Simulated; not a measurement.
# Mg2SO8, r2SCAN: a self-consistent calculation at fixed positions

Program: an electronic-structure code (development build), plane waves with its own PAW datasets. The cell is a crystal's, with a point defect. It was generated, and needn't be a real material.

## Input

Lengths are in Å, energies in eV and positions fractional. Keys for the starting density, mixing and convergence are left out.

```yaml
crystal:
  lattice:
    - [2.610111, 3.948346, 0.088101]
    - [2.677738, -3.99278, -0.066527]
    - [-0.027079, -0.127524, -6.45874]
  atoms:
    - { symbol: Mg, position: [0.989068, 0.005781, 0.994085] }
    - { symbol: Mg, position: [0.996385, 0.002097, 0.500855] }
    - { symbol: S, position: [0.336392, 0.6553, 0.743613] }
    - { symbol: O, position: [0.244714, 0.753344, 0.937573] }
    - { symbol: O, position: [0.746878, 0.252508, 0.436515] }
    - { symbol: O, position: [0.758682, 0.253002, 0.066962] }
    - { symbol: O, position: [0.242103, 0.749241, 0.560855] }
    - { symbol: O, position: [0.70068, 0.779945, 0.756191] }
    - { symbol: O, position: [0.299764, 0.223936, 0.25133] }
    - { symbol: O, position: [0.763427, 0.694678, 0.24836] }
    - { symbol: O, position: [0.231021, 0.307887, 0.754352] }
kpoints:
  mp_grid: { grid: [4, 4, 3], shift: [0.5, 0.0, 0.0] }
magnetization:
  spin_polarized: false
scf:
  occupations: { method: fermi_dirac, width: 0.0498 }
  lower_state_search: "off"
hamiltonian:
  pseudopotentials: { kind: paw }
  xc: r2scan
basis:
  ecutwfc: 500
```

## Result

- Free energy: -9293.0375 eV per cell, -844.8216 eV per atom (its zero depends on the PAW datasets)
- Energy extrapolated to zero smearing: -9292.9835 eV per cell
- Valence electrons: 74
- k-points at the start of the run: 24
- Spin: not polarised

Electrons near each atom are the smooth valence density's integral over a sphere (radii in Å: Mg 1.40, S 1.32, O 0.95). The spheres may overlap, only waves up to 11 Å⁻¹ are summed, and the values aren't ionic charges.

| Atom | Electrons |
|---|---|
| Mg 1 | 9.52 |
| Mg 2 | 9.41 |
| S 3 | 9.84 |
| O 4 | 5.94 |
| O 5 | 5.22 |
| O 6 | 5.22 |
| O 7 | 6.14 |
| O 8 | 5.87 |
| O 9 | 5.26 |
| O 10 | 5.25 |
| O 11 | 5.91 |

Long-wave Fourier components of the smooth valence density, as its integral over the cell times exp(-iG·r), in electrons:

| h k l | d, Å | Re | Im |
|---|---|---|---|
| 0 0 1 | 6.455 | 0.18 | 4.88 |
| 0 1 0 | 4.435 | 12.2 | 2.89 |
| 1 0 0 | 4.366 | 12.7 | -2.56 |
| 1 -1 0 | 3.968 | 12.1 | 4.01 |
| 0 1 1 | 3.681 | -10.3 | -1.32 |
| 1 0 -1 | 3.666 | -10.2 | 1.53 |
| 0 1 -1 | 3.631 | 10.5 | 1.11 |
| 1 0 1 | 3.569 | 10.5 | -0.39 |
| 1 -1 -1 | 3.441 | 11.2 | 1.51 |
| 1 -1 1 | 3.322 | -10.3 | 0.17 |
| 0 0 2 | 3.227 | 6.63 | 0.81 |
| 1 1 0 | 2.644 | 15.2 | 0.45 |
| 1 0 -2 | 2.632 | 16.0 | 1.47 |
| 0 1 2 | 2.628 | 15.6 | -0.69 |

This state isn't known to be the ground state.
